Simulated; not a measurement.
# I6Sn2, PBE: a self-consistent calculation at fixed positions

Program: an electronic-structure code (development build), plane waves with its own PAW datasets. The cell is disordered. It was generated, and needn't be a real material.

## Input

Lengths are in Å, energies in eV and positions fractional. Keys for the starting density, mixing and convergence are left out.

```yaml
crystal:
  lattice:
    - [6.529191, -1.923128, 1.489879]
    - [1.119354, 6.957779, 0.181583]
    - [-0.955491, 0.306657, 7.239993]
  atoms:
    - { symbol: I, position: [0.051112, 0.788872, 0.918265] }
    - { symbol: I, position: [0.48985, 0.40085, 0.809126] }
    - { symbol: I, position: [0.783497, 0.079733, 0.238553] }
    - { symbol: I, position: [0.843103, 0.626389, 0.45725] }
    - { symbol: I, position: [0.422785, 0.668401, 0.209523] }
    - { symbol: I, position: [0.583547, 0.913539, 0.768632] }
    - { symbol: Sn, position: [0.97819, 0.296354, 0.799443] }
    - { symbol: Sn, position: [0.215522, 0.024607, 0.468061] }
kpoints:
  mp_grid: { grid: [3, 3, 3], shift: [0.5, 0.0, 0.5] }
magnetization:
  spin_polarized: false
scf:
  occupations: { method: fermi_dirac }
  lower_state_search: "off"
hamiltonian:
  pseudopotentials: { kind: paw }
  xc: pbe
basis:
  ecutwfc: 420
```

## Result

- Free energy: -57124.9156 eV per cell, -7140.6145 eV per atom (its zero depends on the PAW datasets)
- Energy extrapolated to zero smearing: -57124.7904 eV per cell
- Valence electrons: 130
- k-points at the start of the run: 14
- Spin: not polarised

Electrons near each atom are the smooth valence density's integral over a sphere (radii in Å: I 1.40, Sn 1.40). The spheres may overlap, only waves up to 11 Å⁻¹ are summed, and the values aren't ionic charges.

| Atom | Electrons |
|---|---|
| I 1 | 14.96 |
| I 2 | 14.97 |
| I 3 | 14.98 |
| I 4 | 14.96 |
| I 5 | 14.94 |
| I 6 | 14.94 |
| Sn 7 | 11.81 |
| Sn 8 | 11.79 |

Long-wave Fourier components of the smooth valence density, as its integral over the cell times exp(-iG·r), in electrons:

| h k l | d, Å | Re | Im |
|---|---|---|---|
| 0 0 1 | 7.276 | 2.60 | 12.0 |
| 0 1 0 | 6.989 | 8.07 | 17.1 |
| 1 0 0 | 6.894 | -1.12 | 12.1 |
| 1 -1 0 | 5.239 | 2.65 | 4.39 |
| 1 0 1 | 5.228 | -1.35 | -5.76 |
| 0 1 1 | 5.187 | 8.45 | -4.13 |
| 0 1 -1 | 4.905 | -13.7 | 6.11 |
| 1 0 -1 | 4.807 | -6.99 | -2.57 |
| 1 1 0 | 4.633 | 10.1 | -1.04 |
| 1 -1 1 | 4.296 | 7.03 | 17.5 |
| 1 -1 -1 | 4.208 | -17.3 | 14.4 |
| 1 1 1 | 4.085 | 19.1 | 3.20 |
| 1 1 -1 | 3.753 | 23.4 | 35.1 |
| 0 0 2 | 3.638 | -24.7 | 28.1 |

This state isn't known to be the ground state.
